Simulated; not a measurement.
# NbCrF6, PBE: a self-consistent calculation at fixed positions

Program: an electronic-structure code (development build), plane waves with its own PAW datasets. The cell is a slab in vacuum. It was generated, and needn't be a real material.

## Input

Lengths are in Å, energies in eV and positions fractional. Keys for the starting density, mixing and convergence are left out.

```yaml
crystal:
  lattice:
    - [5.827301, 0.0, 0.0]
    - [-0.436502, -5.8144, 0.0]
    - [0.0, 0.0, 19.31808293]
  atoms:
    - { symbol: Nb, position: [0.122816, 0.158958, 0.46603714] }
    - { symbol: Cr, position: [0.593325, 0.613537, 0.45011785] }
    - { symbol: F, position: [0.344591, 0.380491, 0.44000225] }
    - { symbol: F, position: [0.130159, 0.090127, 0.55743625] }
    - { symbol: F, position: [0.852821, 0.898977, 0.46427128] }
    - { symbol: F, position: [0.62358, 0.64653, 0.55999775] }
    - { symbol: F, position: [0.891918, 0.322208, 0.45421609] }
    - { symbol: F, position: [0.330766, 0.867238, 0.45921532] }
kpoints:
  mp_grid: { grid: [3, 3, 1], shift: [0.5, 0.5, 0.0] }
magnetization:
  spin_polarized: false
scf:
  occupations: { method: fermi_dirac }
  lower_state_search: "off"
hamiltonian:
  pseudopotentials: { kind: paw }
  xc: pbe
efield:
  axis: 3
  dipole_correction: true
  amplitude: 0.147
basis:
  ecutwfc: 420
```

## Result

- Free energy: -12777.5984 eV per cell, -1597.1998 eV per atom (its zero depends on the PAW datasets)
- Energy extrapolated to zero smearing: -12777.3595 eV per cell
- Valence electrons: 69
- k-points at the start of the run: 5
- Spin: not polarised

Electrons near each atom are the smooth valence density's integral over a sphere (radii in Å: Nb 1.40, Cr 1.40, F 0.96). The spheres may overlap, only waves up to 11 Å⁻¹ are summed, and the values aren't ionic charges.

| Atom | Electrons |
|---|---|
| Nb 1 | 12.57 |
| Cr 2 | 13.00 |
| F 3 | 6.83 |
| F 4 | 6.70 |
| F 5 | 6.68 |
| F 6 | 6.55 |
| F 7 | 6.84 |
| F 8 | 6.66 |

Long-wave Fourier components of the smooth valence density, as its integral over the cell times exp(-iG·r), in electrons:

| h k l | d, Å | Re | Im |
|---|---|---|---|
| 0 0 1 | 19.318 | -65.2 | -9.58 |
| 0 0 2 | 9.659 | 54.6 | 17.9 |
| 0 0 3 | 6.439 | -39.0 | -24.2 |
| 0 1 0 | 5.814 | 0.11 | -0.22 |
| 1 0 0 | 5.811 | -0.83 | -2.30 |
| 0 1 1 | 5.568 | -1.77 | 2.50 |
| 0 1 -1 | 5.568 | 0.78 | -2.07 |
| 1 0 1 | 5.565 | -0.17 | 3.33 |
| 1 0 -1 | 5.565 | 1.05 | 1.01 |
| 0 1 2 | 4.981 | 3.80 | -4.31 |
| 0 1 -2 | 4.981 | -0.69 | 3.88 |
| 1 0 2 | 4.979 | 1.67 | -3.86 |
| 1 0 -2 | 4.979 | -0.40 | 0.27 |
| 0 0 4 | 4.830 | 21.3 | 28.0 |

This state isn't known to be the ground state.
